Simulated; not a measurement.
# Te2V2NiO10, LDA: a self-consistent calculation at fixed positions

Program: an electronic-structure code (development build), plane waves with its own PAW datasets. The cell is a crystal's, with a point defect. It was generated, and needn't be a real material.

## Input

Lengths are in Å, energies in eV and positions fractional. Keys for the starting density, mixing and convergence are left out.

```yaml
crystal:
  lattice:
    - [4.74503, -0.01813, 0.05237]
    - [1.924847, 6.166596, 0.014008]
    - [2.342965, -0.1216, 6.14184]
  atoms:
    - { symbol: Te, position: [0.276595, 0.900499, 0.22888] }
    - { symbol: Te, position: [0.719502, 0.091042, 0.766296] }
    - { symbol: V, position: [0.987583, 0.503048, 0.000665] }
    - { symbol: V, position: [0.350248, 0.382998, 0.377203] }
    - { symbol: Ni, position: [0.653532, 0.61182, 0.634181] }
    - { symbol: O, position: [0.379965, 0.685763, 0.42404] }
    - { symbol: O, position: [0.595674, 0.320522, 0.583926] }
    - { symbol: O, position: [0.696863, 0.837577, 0.047107] }
    - { symbol: O, position: [0.293366, 0.17824, 0.980404] }
    - { symbol: O, position: [0.267923, 0.115499, 0.412149] }
    - { symbol: O, position: [0.70504, 0.890653, 0.590506] }
    - { symbol: O, position: [0.664762, 0.351547, 0.136707] }
    - { symbol: O, position: [0.349743, 0.647911, 0.854173] }
    - { symbol: O, position: [0.036451, 0.524151, 0.289665] }
    - { symbol: O, position: [0.949129, 0.473262, 0.704391] }
kpoints:
  mp_grid: { grid: [4, 3, 3], shift: [0.0, 0.0, 0.0] }
magnetization:
  spin_polarized: false
scf:
  occupations: { method: gaussian, width: 0.1241 }
  lower_state_search: "off"
hamiltonian:
  pseudopotentials: { kind: paw }
  xc: lda
basis:
  ecutwfc: 420
```

## Result

- Free energy: -30695.6980 eV per cell, -2046.3799 eV per atom (its zero depends on the PAW datasets)
- Energy extrapolated to zero smearing: -30695.6580 eV per cell
- Valence electrons: 136
- k-points at the start of the run: 19
- Spin: not polarised

Electrons near each atom are the smooth valence density's integral over a sphere (radii in Å: Te 1.40, V 1.40, Ni 1.38, O 0.95). The spheres may overlap, only waves up to 11 Å⁻¹ are summed, and the values aren't ionic charges.

| Atom | Electrons |
|---|---|
| Te 1 | 14.78 |
| Te 2 | 14.68 |
| V 3 | 12.35 |
| V 4 | 13.78 |
| Ni 5 | 19.67 |
| O 6 | 5.73 |
| O 7 | 5.71 |
| O 8 | 5.73 |
| O 9 | 5.68 |
| O 10 | 5.73 |
| O 11 | 5.72 |
| O 12 | 5.68 |
| O 13 | 5.69 |
| O 14 | 5.65 |
| O 15 | 5.73 |

Long-wave Fourier components of the smooth valence density, as the integral over the cell of the density times exp(-iG·r), in electrons:

| h k l | d, Å | Re | Im |
|---|---|---|---|
| 0 1 0 | 6.173 | -18.3 | 3.50 |
| 0 0 1 | 6.115 | -8.92 | 4.02 |
| 0 1 -1 | 4.388 | 6.99 | 1.82 |
| 0 1 1 | 4.303 | 5.05 | -5.68 |
| 1 0 1 | 4.268 | -21.1 | -5.32 |
| 1 0 0 | 4.236 | -17.6 | 4.99 |
| 1 1 0 | 4.068 | -10.9 | -6.23 |
| 1 1 1 | 4.062 | -13.0 | 2.33 |
| 1 -1 1 | 3.136 | -33.5 | 4.39 |
| 1 -1 0 | 3.108 | -3.89 | -1.82 |
| 0 2 0 | 3.086 | 14.8 | -4.24 |
| 0 0 2 | 3.058 | -4.06 | -7.83 |
| 1 0 2 | 3.050 | 36.7 | 1.78 |
| 1 0 -1 | 3.014 | 48.9 | 1.89 |

This state isn't known to be the ground state. Spin polarisation was switched off, and a magnetic state may lie much lower.
